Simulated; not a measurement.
# O6Ca, PBE: a self-consistent calculation at fixed positions

Program: an electronic-structure code (development build), plane waves with its own PAW datasets. The system is an isolated atom, molecule or cluster in a periodic box.

## Input

Lengths are in Å, energies in eV and positions fractional. Keys for the starting density, mixing and convergence are left out.

```yaml
crystal:
  lattice:
    - [12.978566, 0.0, 0.0]
    - [0.0, 12.575912, 0.0]
    - [0.0, 0.0, 12.750218]
  atoms:
    - { symbol: O, position: [0.406149425, 0.378860292, 0.396534702] }
    - { symbol: O, position: [0.500197796, 0.590378508, 0.373680955] }
    - { symbol: O, position: [0.533325751, 0.621139708, 0.590733218] }
    - { symbol: O, position: [0.632893676, 0.405295177, 0.405485227] }
    - { symbol: O, position: [0.367106324, 0.449559516, 0.599568721] }
    - { symbol: O, position: [0.58058709, 0.382233702, 0.626319045] }
    - { symbol: Ca, position: [0.502316724, 0.474877128, 0.503056346] }
kpoints:
  mp_grid: { grid: [1, 1, 1], shift: [0.0, 0.0, 0.0] }
magnetization:
  spin_polarized: false
scf:
  occupations: { method: gaussian, width: 0.1801 }
  lower_state_search: "off"
hamiltonian:
  pseudopotentials: { kind: paw }
  xc: pbe
basis:
  ecutwfc: 420
```

## Result

- Free energy: -5192.4269 eV per cell, -741.7753 eV per atom (its zero depends on the PAW datasets)
- Energy extrapolated to zero smearing: -5192.1242 eV per cell
- Valence electrons: 46
- k-points at the start of the run: 1
- Spin: not polarised

Electrons near each atom are the smooth valence density's integral over a sphere (radii in Å: O 0.95, Ca 1.40). The spheres may overlap, only waves up to 11 Å⁻¹ are summed, and the values aren't ionic charges.

| Atom | Electrons |
|---|---|
| O 1 | 5.13 |
| O 2 | 5.13 |
| O 3 | 5.14 |
| O 4 | 5.11 |
| O 5 | 5.14 |
| O 6 | 5.13 |
| Ca 7 | 8.94 |

Long-wave Fourier components of the smooth valence density, as its integral over the cell times exp(-iG·r), in electrons:

| h k l | d, Å | Re | Im |
|---|---|---|---|
| 1 0 0 | 12.979 | -39.1 | 0.95 |
| 0 0 1 | 12.750 | -37.0 | -0.05 |
| 0 1 0 | 12.576 | -37.6 | -7.44 |
| 1 0 1 | 9.095 | 31.9 | -0.54 |
| 1 0 -1 | 9.095 | 31.3 | -0.73 |
| 1 1 0 | 9.031 | 31.9 | 4.29 |
| 1 -1 0 | 9.031 | 32.1 | -4.73 |
| 0 1 1 | 8.954 | 30.3 | 5.93 |
| 0 1 -1 | 8.954 | 30.9 | 5.94 |
| 1 1 1 | 7.370 | -27.0 | -3.62 |
| 1 1 -1 | 7.370 | -24.8 | -3.50 |
| 1 -1 1 | 7.370 | -27.3 | 3.45 |
| 1 -1 -1 | 7.370 | -25.4 | 4.04 |
| 2 0 0 | 6.489 | 23.0 | -2.12 |

This state isn't known to be the ground state.
